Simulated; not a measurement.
# Pb2Ti2O6, r2SCAN: a self-consistent calculation at fixed positions

Program: an electronic-structure code (development build), plane waves with its own PAW datasets. The cell matches entry 2107528 of the Crystallography Open Database, at 0.966 times its volume per atom.

## Input

Lengths are in Å, energies in eV and positions fractional. Keys for the starting density, mixing and convergence are left out.

```yaml
crystal:
  lattice:
    - [3.90465135, 0.0, 3.96969098]
    - [0.0, 3.90465135, 0.0]
    - [3.90465135, 0.0, -3.96969098]
  atoms:
    - { symbol: Pb, position: [0.0, 0.0, 0.0] }
    - { symbol: Pb, position: [0.5, 0.0, 0.5] }
    - { symbol: Ti, position: [0.0115, 0.5, 0.4885] }
    - { symbol: Ti, position: [0.5115, 0.5, 0.9885] }
    - { symbol: O, position: [0.2805, 0.5, 0.2195] }
    - { symbol: O, position: [0.7805, 0.5, 0.7195] }
    - { symbol: O, position: [0.0315, 0.0, 0.4685] }
    - { symbol: O, position: [0.5315, 0.0, 0.9685] }
    - { symbol: O, position: [0.2815, 0.5, 0.7185] }
    - { symbol: O, position: [0.7815, 0.5, 0.2185] }
kpoints:
  mp_grid: { grid: [3, 5, 3], shift: [0.5, 0.5, 0.5] }
magnetization:
  spin_polarized: true
scf:
  occupations: { method: cold, width: 0.0262 }
hamiltonian:
  pseudopotentials: { kind: paw }
  xc: r2scan
basis:
  ecutwfc: 500
```

## Result

- Free energy: -32271.6106 eV per cell, -3227.1611 eV per atom (its zero depends on the PAW datasets)
- Energy extrapolated to zero smearing: -32271.6106 eV per cell
- Valence electrons: 88
- k-points at the start of the run: 12
- Spin: collinear, with every site's spin moment under 0.01 μB

Electrons near each atom are the smooth valence density's integral over a sphere (radii in Å: Pb 1.40, Ti 1.40, O 0.95). The spheres may overlap, only waves up to 11 Å⁻¹ are summed, and the values aren't ionic charges.

| Atom | Electrons |
|---|---|
| Pb 1 | 11.80 |
| Pb 2 | 11.80 |
| Ti 3 | 12.01 |
| Ti 4 | 12.01 |
| O 5 | 5.75 |
| O 6 | 5.75 |
| O 7 | 5.75 |
| O 8 | 5.75 |
| O 9 | 5.75 |
| O 10 | 5.75 |

Long-wave Fourier components of the smooth valence density, as its integral over the cell times exp(-iG·r), in electrons:

| h k l | d, Å | Re | Im |
|---|---|---|---|
| 1 0 -1 | 3.970 | -7.69 | 6.46 |
| 0 1 0 | 3.905 | -8.68 | 0.00 |
| 1 0 1 | 3.905 | -8.69 | 0.00 |
| 2 0 0 | 2.784 | 19.1 | 1.28 |
| 0 0 2 | 2.784 | 19.1 | -1.28 |
| 1 1 -1 | 2.784 | 19.1 | 1.28 |
| 1 -1 -1 | 2.784 | 19.1 | 1.28 |
| 1 1 1 | 2.761 | 18.4 | 0.00 |
| 1 -1 1 | 2.761 | 18.4 | 0.00 |
| 2 1 0 | 2.267 | 19.5 | -6.68 |
| 2 -1 0 | 2.267 | 19.5 | -6.68 |
| 0 1 2 | 2.267 | 19.5 | 6.68 |
| 0 1 -2 | 2.267 | 19.5 | -6.68 |
| 2 0 -2 | 1.985 | 30.3 | -15.6 |

This state isn't known to be the ground state.
